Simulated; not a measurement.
# Ag6Sn2, PBE with spin-orbit coupling: a self-consistent calculation at fixed positions

Program: an electronic-structure code (development build), plane waves with its own PAW datasets. The cell is strained, with displaced atoms. It was generated, and needn't be a real material.

## Input

Lengths are in Å, energies in eV and positions fractional. Keys for the starting density, mixing and convergence are left out.

```yaml
crystal:
  lattice:
    - [5.979126, 0.102052, -0.042478]
    - [0.081741, 4.85355, -0.01031]
    - [-0.0369, -0.011182, 5.292572]
  atoms:
    - { symbol: Ag, position: [0.019898, 0.211347, 0.663353] }
    - { symbol: Ag, position: [0.516966, 0.265579, 0.688028] }
    - { symbol: Ag, position: [0.465395, 0.791515, 0.342686] }
    - { symbol: Ag, position: [0.018728, 0.747558, 0.317552] }
    - { symbol: Ag, position: [0.248522, 0.74249, 0.84502] }
    - { symbol: Ag, position: [0.773025, 0.218751, 0.221127] }
    - { symbol: Sn, position: [0.324197, 0.239949, 0.167675] }
    - { symbol: Sn, position: [0.777584, 0.752394, 0.845124] }
kpoints:
  mp_grid: { grid: [3, 4, 4], shift: [0.5, 0.5, 0.0] }
magnetization:
  noncollinear: true
  spin_orbit: true
scf:
  occupations: { method: fermi_dirac, width: 0.0145 }
hamiltonian:
  pseudopotentials: { kind: paw_fr }
  xc: pbe
basis:
  ecutwfc: 420
```

## Result

- Free energy: -57609.4211 eV per cell, -7201.1776 eV per atom (its zero depends on the PAW datasets)
- Energy extrapolated to zero smearing: -57609.4202 eV per cell
- Valence electrons: 142
- k-points at the start of the run: 24
- Spin: spinor wavefunctions, with every site's spin moment under 0.01 μB

Electrons near each atom are the smooth valence density's integral over a sphere (radii in Å: Ag 1.40, Sn 1.40). The spheres may overlap, only waves up to 11 Å⁻¹ are summed, and the values aren't ionic charges.

| Atom | Electrons |
|---|---|
| Ag 1 | 18.06 |
| Ag 2 | 18.08 |
| Ag 3 | 18.18 |
| Ag 4 | 18.10 |
| Ag 5 | 18.10 |
| Ag 6 | 18.11 |
| Sn 7 | 12.34 |
| Sn 8 | 12.20 |

Long-wave Fourier components of the smooth valence density, as its integral over the cell times exp(-iG·r), in electrons:

| h k l | d, Å | Re | Im |
|---|---|---|---|
| 1 0 0 | 5.976 | -0.42 | -5.04 |
| 0 0 1 | 5.292 | -6.32 | -2.50 |
| 0 1 0 | 4.851 | 9.43 | 0.30 |
| 1 0 -1 | 3.990 | -7.70 | -2.67 |
| 1 0 1 | 3.935 | 5.85 | -0.83 |
| 1 1 0 | 3.830 | 16.2 | 6.96 |
| 1 -1 0 | 3.706 | -13.8 | -3.42 |
| 0 1 -1 | 3.583 | -10.6 | 10.1 |
| 0 1 1 | 3.569 | 5.24 | 0.32 |
| 1 1 -1 | 3.121 | -2.73 | 5.84 |
| 1 1 1 | 3.085 | 0.97 | 7.55 |
| 1 -1 -1 | 3.044 | -0.44 | -16.2 |
| 1 -1 1 | 3.027 | 1.15 | 8.00 |
| 2 0 0 | 2.988 | 11.0 | 9.19 |

This state isn't known to be the ground state.
